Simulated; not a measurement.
# As4S8Na4, a composed functional: a self-consistent calculation at fixed positions

Program: an electronic-structure code (development build), plane waves with its own PAW datasets. The cell is strained, with displaced atoms. It was generated, and needn't be a real material.

## Input

Lengths are in Å, energies in eV and positions fractional. Keys for the starting density, mixing and convergence are left out.

```yaml
crystal:
  lattice:
    - [5.875298, -0.012724, 0.015054]
    - [-0.024518, 10.875609, -0.188552]
    - [-0.273573, -0.09242, 5.632091]
  atoms:
    - { symbol: As, position: [0.466461, 0.140251, 0.784668] }
    - { symbol: As, position: [0.540388, 0.64122, 0.718683] }
    - { symbol: As, position: [0.531733, 0.861647, 0.235425] }
    - { symbol: As, position: [0.459302, 0.360788, 0.286376] }
    - { symbol: S, position: [0.518571, 0.16569, 0.36293] }
    - { symbol: S, position: [0.480153, 0.655089, 0.125219] }
    - { symbol: S, position: [0.477562, 0.837258, 0.6265] }
    - { symbol: S, position: [0.533401, 0.338548, 0.8727] }
    - { symbol: Na, position: [0.0064, 0.125678, 0.273657] }
    - { symbol: Na, position: [0.983146, 0.626631, 0.230716] }
    - { symbol: Na, position: [0.993651, 0.881201, 0.725213] }
    - { symbol: Na, position: [0.00373, 0.376782, 0.768369] }
    - { symbol: S, position: [0.092516, 0.379151, 0.267078] }
    - { symbol: S, position: [0.917791, 0.872138, 0.211549] }
    - { symbol: S, position: [0.907666, 0.628334, 0.734406] }
    - { symbol: S, position: [0.089815, 0.128364, 0.776016] }
kpoints:
  mp_grid: { grid: [3, 2, 3], shift: [0.5, 0.0, 0.5] }
magnetization:
  spin_polarized: false
scf:
  occupations: { method: fermi_dirac }
  lower_state_search: "off"
hamiltonian:
  pseudopotentials: { kind: paw }
  xc:
    exchange: { pbe: { weight: 1.0, kappa: 1.053, mu: 0.1157 } }
    correlation: lyp
basis:
  ecutwfc: 420
```

## Result

- Free energy: -32177.7493 eV per cell, -2011.1093 eV per atom (its zero depends on the PAW datasets)
- Energy extrapolated to zero smearing: -32177.7490 eV per cell
- Valence electrons: 144
- k-points at the start of the run: 10
- Spin: not polarised

Electrons near each atom are the smooth valence density's integral over a sphere (radii in Å: As 1.40, S 1.32, Na 1.40). The spheres may overlap, only waves up to 11 Å⁻¹ are summed, and the values aren't ionic charges.

| Atom | Electrons |
|---|---|
| As 1 | 14.10 |
| As 2 | 14.21 |
| As 3 | 14.07 |
| As 4 | 14.21 |
| S 5 | 5.38 |
| S 6 | 5.33 |
| S 7 | 5.42 |
| S 8 | 5.37 |
| Na 9 | 8.29 |
| Na 10 | 8.32 |
| Na 11 | 8.31 |
| Na 12 | 8.30 |
| S 13 | 5.41 |
| S 14 | 5.33 |
| S 15 | 5.41 |
| S 16 | 5.37 |

Long-wave Fourier components of the smooth valence density, as the integral over the cell of the density times exp(-iG·r), in electrons:

| h k l | d, Å | Re | Im |
|---|---|---|---|
| 0 1 0 | 10.871 | -0.21 | -0.13 |
| 1 0 0 | 5.869 | -21.3 | 0.58 |
| 0 0 1 | 5.630 | -0.83 | -0.29 |
| 0 2 0 | 5.436 | -17.4 | 0.00 |
| 1 -1 0 | 5.178 | 15.1 | -0.89 |
| 1 1 0 | 5.152 | -14.6 | -0.60 |
| 0 1 -1 | 5.070 | -1.72 | -0.94 |
| 0 1 1 | 4.932 | -1.58 | -0.70 |
| 1 0 -1 | 4.160 | 2.56 | -0.01 |
| 1 -2 0 | 4.000 | 13.6 | -0.44 |
| 0 2 -1 | 3.978 | -20.5 | -1.94 |
| 1 2 0 | 3.976 | 16.4 | -0.22 |
| 1 0 1 | 3.973 | 0.07 | 0.66 |
| 1 1 -1 | 3.912 | -13.4 | 0.25 |

This state isn't known to be the ground state.
